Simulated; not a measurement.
# Li2O3PrI2CH2, a composed functional: a self-consistent calculation at fixed positions

Program: an electronic-structure code (development build), plane waves with its own PAW datasets. The cell is a stack of two films. It was generated, and needn't be a real material.

## Input

Lengths are in Å, energies in eV and positions fractional. Keys for the starting density, mixing and convergence are left out.

```yaml
crystal:
  lattice:
    - [4.993616, -0.038568, -0.023549]
    - [-1.86047, -4.114611, -0.00447]
    - [-0.048903, 0.033434, 10.260938]
  atoms:
    - { symbol: Li, position: [0.34598, 0.145996, 0.09906] }
    - { symbol: Li, position: [0.725992, 0.83376, 0.095961] }
    - { symbol: O, position: [0.034375, 0.994498, 0.292691] }
    - { symbol: O, position: [0.74759, 0.365616, 0.095107] }
    - { symbol: O, position: [0.35119, 0.669403, 0.098057] }
    - { symbol: Pr, position: [0.052329, 0.505629, 0.29124] }
    - { symbol: I, position: [0.596522, 0.854174, 0.850324] }
    - { symbol: I, position: [0.610545, 0.868788, 0.531112] }
    - { symbol: C, position: [0.357638, 0.631056, 0.699926] }
    - { symbol: H, position: [0.344497, 0.359755, 0.681399] }
    - { symbol: H, position: [0.118823, 0.632793, 0.691978] }
kpoints:
  mp_grid: { grid: [4, 4, 2], shift: [0.5, 0.0, 0.5] }
magnetization:
  spin_polarized: false
scf:
  occupations: { method: fermi_dirac }
  lower_state_search: "off"
hamiltonian:
  pseudopotentials: { kind: paw }
  xc: { exchange: { b88: 0.54, slater: 0.46 }, correlation: pbesol }
basis:
  ecutwfc: 420
```

## Result

- Free energy: -24078.3283 eV per cell, -2188.9389 eV per atom (its zero depends on the PAW datasets)
- Energy extrapolated to zero smearing: -24078.1446 eV per cell
- Valence electrons: 77
- k-points at the start of the run: 16
- Spin: not polarised

Electrons near each atom are the smooth valence density's integral over a sphere (radii in Å: Li 1.40, O 0.95, Pr 1.40, I 1.40, C 1.06, H 0.66). The spheres may overlap, only waves up to 11 Å⁻¹ are summed, and the values aren't ionic charges.

| Atom | Electrons |
|---|---|
| Li 1 | 3.11 |
| Li 2 | 3.62 |
| O 3 | 5.56 |
| O 4 | 5.47 |
| O 5 | 5.51 |
| Pr 6 | 10.42 |
| I 7 | 15.29 |
| I 8 | 15.13 |
| C 9 | 4.08 |
| H 10 | 0.72 |
| H 11 | 0.73 |

Long-wave Fourier components of the smooth valence density, as its integral over the cell times exp(-iG·r), in electrons:

| h k l | d, Å | Re | Im |
|---|---|---|---|
| 0 0 1 | 10.260 | 1.65 | -5.70 |
| 0 0 2 | 5.130 | -2.56 | -2.79 |
| 1 0 0 | 4.566 | -14.4 | 9.91 |
| 1 0 -1 | 4.189 | 3.83 | 21.1 |
| 1 0 1 | 4.154 | -10.4 | -21.6 |
| 0 1 0 | 4.129 | 6.78 | 22.7 |
| 1 -1 0 | 3.963 | -7.72 | 28.8 |
| 0 1 -1 | 3.839 | 5.00 | -12.2 |
| 0 1 1 | 3.822 | -15.8 | 5.91 |
| 1 -1 -1 | 3.702 | 10.9 | -8.24 |
| 1 -1 1 | 3.692 | -15.6 | -2.29 |
| 1 0 -2 | 3.430 | -12.6 | 5.24 |
| 0 0 3 | 3.420 | -12.2 | 2.50 |
| 1 0 2 | 3.392 | -17.4 | 15.4 |

This state isn't known to be the ground state.
